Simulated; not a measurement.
# Bi2O4Br2Sr2, PBE: a self-consistent calculation at fixed positions

Program: an electronic-structure code (development build), plane waves with its own PAW datasets. The cell is strained, with displaced atoms. It was generated, and needn't be a real material.

## Input

Lengths are in Å, energies in eV and positions fractional. Keys for the starting density, mixing and convergence are left out.

```yaml
crystal:
  lattice:
    - [5.690131, 0.010107, -0.025765]
    - [2.833829, -6.37838, -0.031409]
    - [0.025222, -0.016312, -5.57221]
  atoms:
    - { symbol: Bi, position: [0.107879, 0.858162, 0.712676] }
    - { symbol: Bi, position: [0.985645, 0.1987, 0.234706] }
    - { symbol: O, position: [0.263917, 0.981615, 0.980452] }
    - { symbol: O, position: [0.686482, 0.990983, 0.494297] }
    - { symbol: O, position: [0.765095, 0.001854, 0.97338] }
    - { symbol: O, position: [0.238817, 0.988853, 0.516381] }
    - { symbol: Br, position: [0.731982, 0.50771, 0.75641] }
    - { symbol: Br, position: [0.312685, 0.458105, 0.21044] }
    - { symbol: Sr, position: [0.351939, 0.194811, 0.745221] }
    - { symbol: Sr, position: [0.621199, 0.783269, 0.280753] }
kpoints:
  mp_grid: { grid: [4, 3, 3], shift: [0.0, 0.5, 0.5] }
magnetization:
  spin_polarized: false
scf:
  occupations: { method: fermi_dirac }
  lower_state_search: "off"
hamiltonian:
  pseudopotentials: { kind: paw }
  xc: pbe
basis:
  ecutwfc: 420
```

## Result

- Free energy: -39720.8459 eV per cell, -3972.0846 eV per atom (its zero depends on the PAW datasets)
- Energy extrapolated to zero smearing: -39720.8457 eV per cell
- Valence electrons: 88
- k-points at the start of the run: 19
- Spin: not polarised

Electrons near each atom are the smooth valence density's integral over a sphere (radii in Å: Bi 1.40, O 0.95, Br 1.40, Sr 1.40). The spheres may overlap, only waves up to 11 Å⁻¹ are summed, and the values aren't ionic charges.

| Atom | Electrons |
|---|---|
| Bi 1 | 13.42 |
| Bi 2 | 12.62 |
| O 3 | 5.75 |
| O 4 | 5.65 |
| O 5 | 5.52 |
| O 6 | 5.98 |
| Br 7 | 6.09 |
| Br 8 | 6.09 |
| Sr 9 | 8.36 |
| Sr 10 | 8.33 |

Long-wave Fourier components of the smooth valence density, as the integral over the cell of the density times exp(-iG·r), in electrons:

| h k l | d, Å | Re | Im |
|---|---|---|---|
| 0 1 0 | 6.383 | 27.8 | -1.68 |
| 0 0 1 | 5.572 | -1.78 | 2.16 |
| 1 0 0 | 5.204 | 6.39 | -6.84 |
| 1 1 0 | 5.190 | 2.90 | -10.3 |
| 0 1 1 | 4.210 | -9.66 | 1.27 |
| 0 1 -1 | 4.186 | 3.97 | -9.66 |
| 1 1 1 | 3.818 | -5.66 | 4.90 |
| 1 0 1 | 3.814 | 9.76 | 0.03 |
| 1 0 -1 | 3.792 | -6.90 | 0.67 |
| 1 1 -1 | 3.778 | 9.05 | -3.99 |
| 1 -1 0 | 3.414 | 8.17 | -0.98 |
| 1 2 0 | 3.402 | -0.67 | 2.13 |
| 0 2 0 | 3.192 | 7.56 | 5.43 |
| 1 2 1 | 2.917 | -24.4 | 5.18 |

This state isn't known to be the ground state.
